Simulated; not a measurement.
# Bi2O3HoBr, a composed functional: a self-consistent calculation at fixed positions

Program: an electronic-structure code (development build), plane waves with its own PAW datasets. The cell is a crystal's, with a point defect. It was generated, and needn't be a real material.

## Input

Lengths are in Å, energies in eV and positions fractional. Keys for the starting density, mixing and convergence are left out.

```yaml
crystal:
  lattice:
    - [3.926834, 0.004062, -0.012027]
    - [0.004062, 3.689016, 0.059913]
    - [-0.028444, 0.141699, 9.516887]
  atoms:
    - { symbol: Bi, position: [0.587049, 0.463399, 0.704601] }
    - { symbol: Bi, position: [0.513682, 0.376473, 0.283182] }
    - { symbol: O, position: [0.47785, 0.948536, 0.848968] }
    - { symbol: O, position: [0.925408, 0.525203, 0.817542] }
    - { symbol: O, position: [0.027282, 0.455846, 0.165171] }
    - { symbol: Ho, position: [0.996886, 0.021244, 0.987846], spin: 4.0 }
    - { symbol: Br, position: [0.013125, 0.027568, 0.496349] }
kpoints:
  mp_grid: { grid: [5, 5, 2], shift: [0.5, 0.0, 0.5] }
magnetization:
  spin_polarized: true
scf:
  occupations: { method: gaussian, width: 0.0177 }
hamiltonian:
  pseudopotentials: { kind: paw }
  xc: { exchange: { rpw86: 0.78, rpbe: 0.22 }, correlation: lyp }
basis:
  ecutwfc: 420
```

## Result

- Free energy: -40798.3574 eV per cell, -5828.3368 eV per atom (its zero depends on the PAW datasets)
- Energy extrapolated to zero smearing: -40798.3573 eV per cell
- Valence electrons: 76
- k-points at the start of the run: 25
- Spin: collinear
- Total spin moment of the cell: about 3.8 μB

Electrons near each atom are the smooth valence density's integral over a sphere (radii in Å: Bi 1.40, O 0.95, Ho 1.40, Br 1.40). The spheres may overlap, only waves up to 11 Å⁻¹ are summed, and the values aren't ionic charges. The spin moments are the program's own, from other spheres that don't overlap.

| Atom | Electrons | Spin moment, μB |
|---|---|---|
| Bi 1 | 13.40 | 0.00 |
| Bi 2 | 12.74 | 0.01 |
| O 3 | 5.68 | 0.01 |
| O 4 | 5.97 | 0.00 |
| O 5 | 5.65 | 0.01 |
| Ho 6 | 18.81 | 3.60 |
| Br 7 | 6.14 | 0.01 |

Long-wave Fourier components of the smooth valence density, as its integral over the cell times exp(-iG·r), in electrons:

| h k l | d, Å | Re | Im |
|---|---|---|---|
| 0 0 1 | 9.513 | 15.3 | 6.12 |
| 0 0 2 | 4.757 | -5.82 | 5.85 |
| 1 0 0 | 3.927 | 6.10 | 6.59 |
| 0 1 0 | 3.688 | -1.89 | -10.4 |
| 1 0 -1 | 3.638 | 23.0 | 0.78 |
| 1 0 1 | 3.622 | 11.0 | -2.36 |
| 0 1 1 | 3.475 | 6.10 | 3.35 |
| 0 1 -1 | 3.403 | 20.2 | -1.19 |
| 0 0 3 | 3.171 | 7.79 | 4.27 |
| 1 0 -2 | 3.037 | 25.8 | -2.30 |
| 1 0 2 | 3.019 | 26.0 | -7.22 |
| 0 1 2 | 2.959 | 29.3 | 12.3 |
| 0 1 -2 | 2.872 | 31.5 | -4.65 |
| 1 1 0 | 2.691 | 14.6 | -3.31 |

This state isn't known to be the ground state. An open f shell has many self-consistent states, and a run often ends in a higher one.
